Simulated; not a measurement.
# Fe2As2, r2SCAN: a self-consistent calculation at fixed positions

Program: an electronic-structure code (development build), plane waves with its own PAW datasets. The cell is a known structure type with other elements put in, at an estimated volume. It was generated, and needn't be a real material.

## Input

Lengths are in Å, energies in eV and positions fractional. Keys for the starting density, mixing and convergence are left out.

```yaml
crystal:
  lattice:
    - [5.09146173, 2.54573086, 2.54573086]
    - [2.54573086, 5.09146173, 2.54573086]
    - [2.54573086, 2.54573086, 5.09146173]
  atoms:
    - { symbol: Fe, position: [0.0, 0.0, 0.0], spin: 5.0 }
    - { symbol: Fe, position: [0.5, 0.5, 0.5], spin: -5.0 }
    - { symbol: As, position: [0.25, 0.25, 0.25] }
    - { symbol: As, position: [0.75, 0.75, 0.75] }
kpoints:
  mp_grid: { grid: [6, 6, 6], shift: [0.0, 0.0, 0.0] }
magnetization:
  spin_polarized: true
scf:
  occupations: { method: fermi_dirac, width: 0.0498 }
hamiltonian:
  pseudopotentials: { kind: paw }
  xc: r2scan
basis:
  ecutwfc: 500
```

## Result

- Free energy: -18700.1194 eV per cell, -4675.0299 eV per atom (its zero depends on the PAW datasets)
- Energy extrapolated to zero smearing: -18700.1068 eV per cell
- Valence electrons: 62
- k-points at the start of the run: 32
- Spin: collinear
- Total spin moment of the cell: about 0.0 μB

Electrons near each atom are the smooth valence density's integral over a sphere (radii in Å: Fe 1.40, As 1.40). The spheres may overlap, only waves up to 11 Å⁻¹ are summed, and the values aren't ionic charges. The spin moments are the program's own, from other spheres that don't overlap.

| Atom | Electrons | Spin moment, μB |
|---|---|---|
| Fe 1 | 15.37 | 3.25 |
| Fe 2 | 15.37 | -3.25 |
| As 3 | 14.30 | 0.00 |
| As 4 | 14.30 | 0.00 |

Long-wave Fourier components of the smooth valence density, as its integral over the cell times exp(-iG·r), in electrons:

| h k l | d, Å | Re | Im |
|---|---|---|---|
| 0 1 1 | 2.940 | 2.51 | 0.00 |
| 1 0 1 | 2.940 | 2.51 | 0.00 |
| 1 1 0 | 2.940 | 2.51 | 0.00 |
| 2 2 2 | 2.940 | 2.48 | 0.00 |
| 1 1 2 | 2.546 | 38.3 | 0.00 |
| 1 2 1 | 2.546 | 38.3 | 0.00 |
| 2 1 1 | 2.546 | 38.3 | 0.00 |
| 0 1 -1 | 1.800 | 27.8 | 0.00 |
| 1 0 -1 | 1.800 | 27.8 | 0.00 |
| 1 -1 0 | 1.800 | 27.8 | 0.00 |
| 2 3 3 | 1.800 | 27.8 | 0.00 |
| 3 2 3 | 1.800 | 27.8 | 0.00 |
| 3 3 2 | 1.800 | 27.8 | 0.00 |
| 0 0 2 | 1.535 | 2.00 | 0.00 |

This state isn't known to be the ground state.
